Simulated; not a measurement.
# VF6Cs2Tl, a composed functional +U: a self-consistent calculation at fixed positions

Program: an electronic-structure code (development build), plane waves with its own PAW datasets. The cell is a slab in vacuum. It was generated, and needn't be a real material.

## Input

Lengths are in Å, energies in eV and positions fractional. Keys for the starting density, mixing and convergence are left out.

```yaml
crystal:
  lattice:
    - [6.425502, 0.0, 0.0]
    - [3.069808, 5.472184, 0.0]
    - [0.0, 0.0, 16.226222]
  atoms:
    - { symbol: V, position: [0.03212, 0.038523, 0.027041] }
    - { symbol: F, position: [0.888183, 0.311934, 0.116772] }
    - { symbol: F, position: [0.31501, 0.912646, 0.097774] }
    - { symbol: F, position: [0.495523, 0.126549, 0.281999] }
    - { symbol: F, position: [0.076643, 0.506262, 0.285147] }
    - { symbol: F, position: [0.499797, 0.534877, 0.286189] }
    - { symbol: F, position: [0.899483, 0.903107, 0.102174] }
    - { symbol: Cs, position: [0.390089, 0.369196, 0.117703] }
    - { symbol: Cs, position: [0.023699, 0.047047, 0.267169] }
    - { symbol: Tl, position: [0.692943, 0.715138, 0.191617] }
kpoints:
  mp_grid: { grid: [3, 4, 1], shift: [0.5, 0.5, 0.0] }
magnetization:
  spin_polarized: true
scf:
  occupations: { method: fermi_dirac, width: 0.0729 }
hamiltonian:
  pseudopotentials: { kind: paw }
  xc: { exchange: r2scan, correlation: pbesol }
  hubbard:
    projectors: all-electron-ortho-atomic
    sites: [{ species: V, l: d, u_eff: 5.52 }]
basis:
  ecutwfc: 500
```

## Result

- Free energy: -30654.4368 eV per cell, -3065.4437 eV per atom (its zero depends on the PAW datasets)
- Energy extrapolated to zero smearing: -30654.4182 eV per cell
- Valence electrons: 86
- k-points at the start of the run: 6
- Spin: collinear
- Total spin moment of the cell: about 4.1 μB

Electrons near each atom are the smooth valence density's integral over a sphere (radii in Å: V 1.40, F 0.96, Cs 1.40, Tl 1.40). The spheres may overlap, only waves up to 11 Å⁻¹ are summed, and the values aren't ionic charges. The spin moments are the program's own, from other spheres that don't overlap.

| Atom | Electrons | Spin moment, μB |
|---|---|---|
| V 1 | 12.07 | 2.12 |
| F 2 | 6.74 | 0.01 |
| F 3 | 6.76 | 0.01 |
| F 4 | 6.58 | 0.28 |
| F 5 | 6.59 | 0.24 |
| F 6 | 6.60 | 0.22 |
| F 7 | 6.77 | 0.01 |
| Cs 8 | 6.68 | 0.00 |
| Cs 9 | 6.70 | 0.00 |
| Tl 10 | 11.04 | 0.11 |

Eigenvalues of the Hubbard occupation matrices (spin up; spin down):

- V 1 3d: 0.08 0.10 0.98 0.99 1.00; 0.02 0.03 0.03 0.06 0.08

Long-wave Fourier components of the smooth valence density, as its integral over the cell times exp(-iG·r), in electrons:

| h k l | d, Å | Re | Im |
|---|---|---|---|
| 0 0 1 | 16.226 | 34.0 | -61.9 |
| 0 0 2 | 8.113 | -18.2 | -29.0 |
| 1 0 0 | 5.604 | 8.68 | 1.51 |
| 1 1 0 | 5.478 | 8.03 | -6.89 |
| 0 1 0 | 5.472 | 9.98 | -0.72 |
| 0 0 3 | 5.409 | 2.60 | -2.13 |
| 1 0 1 | 5.297 | 16.0 | 1.57 |
| 1 0 -1 | 5.297 | 8.90 | -0.22 |
| 1 1 1 | 5.190 | 8.48 | -6.75 |
| 1 1 -1 | 5.190 | 13.2 | -9.68 |
| 0 1 1 | 5.185 | 16.2 | 0.66 |
| 0 1 -1 | 5.185 | 13.6 | -0.87 |
| 1 0 2 | 4.611 | 19.6 | -12.0 |
| 1 0 -2 | 4.611 | 8.33 | 0.72 |

This state isn't known to be the ground state.
